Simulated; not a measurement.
# EuKS2, PBE: a self-consistent calculation at fixed positions

Program: an electronic-structure code (development build), plane waves with its own PAW datasets. The cell matches entry 2105800 of the Crystallography Open Database, at 1.017 times its volume per atom.

## Input

Lengths are in Å, energies in eV and positions fractional. Keys for the starting density, mixing and convergence are left out.

```yaml
crystal:
  lattice:
    - [4.120784, 0.0, 0.0]
    - [-2.060392, 3.568705, 0.0]
    - [-2.060392, 1.189568, 7.313992]
  atoms:
    - { symbol: Eu, position: [0.5, 0.5, 0.5] }
    - { symbol: K, position: [0.0, 0.0, 0.0] }
    - { symbol: S, position: [0.23536, 0.76464, 0.70608] }
    - { symbol: S, position: [0.76464, 0.23536, 0.29392] }
kpoints:
  mp_grid: { grid: [5, 5, 3], shift: [0.0, 0.0, 0.0] }
magnetization:
  spin_polarized: false
scf:
  occupations: { method: fermi_dirac }
  lower_state_search: "off"
hamiltonian:
  pseudopotentials: { kind: paw }
  xc: pbe
basis:
  ecutwfc: 420
```

## Result

- Free energy: -12108.9149 eV per cell, -3027.2287 eV per atom (its zero depends on the PAW datasets)
- Energy extrapolated to zero smearing: -12108.5051 eV per cell
- Valence electrons: 38
- k-points at the start of the run: 24
- Spin: not polarised

Electrons near each atom are the smooth valence density's integral over a sphere (radii in Å: Eu 1.40, K 1.40, S 1.32). The spheres may overlap, only waves up to 11 Å⁻¹ are summed, and the values aren't ionic charges.

| Atom | Electrons |
|---|---|
| Eu 1 | 14.69 |
| K 2 | 7.85 |
| S 3 | 5.34 |
| S 4 | 5.34 |

Long-wave Fourier components of the smooth valence density, as its integral over the cell times exp(-iG·r), in electrons:

| h k l | d, Å | Re | Im |
|---|---|---|---|
| 0 0 1 | 7.314 | -10.1 | 0.00 |
| 0 0 2 | 3.657 | 11.0 | 0.00 |
| 0 1 0 | 3.522 | -4.47 | 0.00 |
| 1 0 0 | 3.522 | -4.47 | 0.00 |
| 1 -1 -1 | 3.522 | -4.47 | 0.00 |
| 0 1 1 | 3.394 | 9.80 | 0.00 |
| 1 -1 0 | 3.394 | 9.80 | 0.00 |
| 1 0 -1 | 3.394 | 9.80 | 0.00 |
| 0 1 -1 | 2.991 | 19.6 | 0.00 |
| 1 0 1 | 2.991 | 19.6 | 0.00 |
| 1 -1 -2 | 2.991 | 19.6 | 0.00 |
| 0 1 2 | 2.769 | -2.18 | 0.00 |
| 1 -1 1 | 2.769 | -2.18 | 0.00 |
| 1 0 -2 | 2.769 | -2.18 | 0.00 |

This state isn't known to be the ground state.
